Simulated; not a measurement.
# V6Ta2, a composed functional: a self-consistent calculation at fixed positions

Program: an electronic-structure code (development build), plane waves with its own PAW datasets. The cell is a known structure type with other elements put in, at an estimated volume. It was generated, and needn't be a real material.

## Input

Lengths are in Å, energies in eV and positions fractional. Keys for the starting density, mixing and convergence are left out.

```yaml
crystal:
  lattice:
    - [5.40038719, 0.0, 0.0]
    - [0.0, 4.48800237, 0.0]
    - [0.0, 0.0, 4.79635426]
  atoms:
    - { symbol: V, position: [0.0, 0.5, 0.345] }
    - { symbol: V, position: [0.5, 0.0, 0.655] }
    - { symbol: V, position: [0.25, 0.0, 0.155] }
    - { symbol: V, position: [0.75, 0.0, 0.155] }
    - { symbol: V, position: [0.75, 0.5, 0.845] }
    - { symbol: V, position: [0.25, 0.5, 0.845] }
    - { symbol: Ta, position: [0.0, 0.0, 0.655] }
    - { symbol: Ta, position: [0.5, 0.5, 0.345] }
kpoints:
  mp_grid: { grid: [4, 4, 4], shift: [0.0, 0.0, 0.5] }
magnetization:
  spin_polarized: false
scf:
  occupations: { method: fermi_dirac }
  lower_state_search: "off"
hamiltonian:
  pseudopotentials: { kind: paw }
  xc: { exchange: rpw86, correlation: lda }
basis:
  ecutwfc: 420
```

## Result

- Free energy: -37927.2124 eV per cell, -4740.9016 eV per atom (its zero depends on the PAW datasets)
- Energy extrapolated to zero smearing: -37926.9947 eV per cell
- Valence electrons: 104
- k-points at the start of the run: 18
- Spin: not polarised

Electrons near each atom are the smooth valence density's integral over a sphere (radii in Å: V 1.40, Ta 1.40). The spheres may overlap, only waves up to 11 Å⁻¹ are summed, and the values aren't ionic charges.

| Atom | Electrons |
|---|---|
| V 1 | 12.53 |
| V 2 | 12.53 |
| V 3 | 12.50 |
| V 4 | 12.50 |
| V 5 | 12.50 |
| V 6 | 12.50 |
| Ta 7 | 11.52 |
| Ta 8 | 11.52 |

Long-wave Fourier components of the smooth valence density, as its integral over the cell times exp(-iG·r), in electrons:

| h k l | d, Å | Re | Im |
|---|---|---|---|
| 0 0 1 | 4.796 | 1.11 | 0.00 |
| 1 0 1 | 3.586 | 0.00 | -2.47 |
| 1 0 -1 | 3.586 | 0.00 | 2.47 |
| 1 1 0 | 3.452 | -3.11 | 0.00 |
| 1 -1 0 | 3.452 | -3.11 | 0.00 |
| 0 1 1 | 3.277 | 0.00 | -2.72 |
| 0 1 -1 | 3.277 | 0.00 | 2.72 |
| 1 1 1 | 2.802 | 2.15 | 0.00 |
| 1 1 -1 | 2.802 | 2.15 | 0.00 |
| 1 -1 1 | 2.802 | 2.15 | 0.00 |
| 1 -1 -1 | 2.802 | 2.15 | 0.00 |
| 2 0 0 | 2.700 | -3.95 | 0.00 |
| 0 0 2 | 2.398 | -19.1 | 0.00 |
| 2 0 1 | 2.353 | -28.3 | 0.00 |

This state isn't known to be the ground state.
